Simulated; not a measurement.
# Cu3NbN4, r2SCAN +U: a self-consistent calculation at fixed positions

Program: an electronic-structure code (development build), plane waves with its own PAW datasets. The cell is a known structure type with other elements put in, at an estimated volume. It was generated, and needn't be a real material.

## Input

Lengths are in Å, energies in eV and positions fractional. Keys for the starting density, mixing and convergence are left out.

```yaml
crystal:
  lattice:
    - [4.698202, 0.0, 0.0]
    - [0.0, 4.698202, 0.0]
    - [0.0, 0.0, 4.698202]
  atoms:
    - { symbol: Cu, position: [0.5, 0.0, 0.0], spin: 1.0 }
    - { symbol: Cu, position: [0.0, 0.5, 0.0], spin: 1.0 }
    - { symbol: Cu, position: [0.0, 0.0, 0.5], spin: 1.0 }
    - { symbol: Nb, position: [0.0, 0.0, 0.0], spin: 1.0 }
    - { symbol: "N", position: [0.2426, 0.2426, 0.2426], spin: 0.0 }
    - { symbol: "N", position: [0.2426, 0.7574, 0.7574], spin: 0.0 }
    - { symbol: "N", position: [0.7574, 0.7574, 0.2426], spin: 0.0 }
    - { symbol: "N", position: [0.7574, 0.2426, 0.7574], spin: 0.0 }
kpoints:
  mp_grid: { grid: [4, 4, 4], shift: [0.5, 0.5, 0.5] }
magnetization:
  spin_polarized: true
scf:
  occupations: { method: fermi_dirac }
hamiltonian:
  pseudopotentials: { kind: paw }
  xc: r2scan
  hubbard:
    projectors: all-electron-ortho-atomic
    sites:
      - { species: Cu, l: d, u_eff: 6.73 }
      - { species: Nb, l: d, u_eff: 2.7 }
      - { species: "N", l: p, u_eff: 0.0 }
    v: [{ species: [Cu, "N"], l: [d, p], v: 0.6, r_cut: 2.418 }]
basis:
  ecutwfc: 500
```

## Result

- Free energy: -25981.0579 eV per cell, -3247.6322 eV per atom (its zero depends on the PAW datasets)
- Energy extrapolated to zero smearing: -25980.9848 eV per cell
- Valence electrons: 90
- k-points at the start of the run: 4
- Spin: collinear
- Total spin moment of the cell: about 1.1 μB

Electrons near each atom are the smooth valence density's integral over a sphere (radii in Å: Cu 1.40, Nb 1.40, N 1.02). The spheres may overlap, only waves up to 11 Å⁻¹ are summed, and the values aren't ionic charges. The spin moments are the program's own, from other spheres that don't overlap.

| Atom | Electrons | Spin moment, μB |
|---|---|---|
| Cu 1 | 19.32 | 0.09 |
| Cu 2 | 19.32 | 0.09 |
| Cu 3 | 19.32 | 0.09 |
| Nb 4 | 12.69 | -0.04 |
| N 5 | 4.77 | 0.18 |
| N 6 | 4.77 | 0.18 |
| N 7 | 4.77 | 0.18 |
| N 8 | 4.77 | 0.18 |

Long-wave Fourier components of the smooth valence density, as its integral over the cell times exp(-iG·r), in electrons:

| h k l | d, Å | Re | Im |
|---|---|---|---|
| 0 0 1 | 4.698 | 27.0 | 0.00 |
| 0 1 0 | 4.698 | 27.0 | 0.00 |
| 1 0 0 | 4.698 | 27.0 | 0.00 |
| 0 1 1 | 3.322 | -7.44 | 0.00 |
| 0 1 -1 | 3.322 | -7.44 | 0.00 |
| 1 0 1 | 3.322 | -7.44 | 0.00 |
| 1 0 -1 | 3.322 | -7.44 | 0.00 |
| 1 1 0 | 3.322 | -7.44 | 0.00 |
| 1 -1 0 | 3.322 | -7.44 | 0.00 |
| 1 1 1 | 2.712 | -35.6 | 12.3 |
| 1 1 -1 | 2.712 | -35.6 | -12.3 |
| 1 -1 1 | 2.712 | -35.6 | -12.3 |
| 1 -1 -1 | 2.712 | -35.6 | 12.3 |
| 0 0 2 | 2.349 | 33.2 | 0.00 |

This state isn't known to be the ground state.
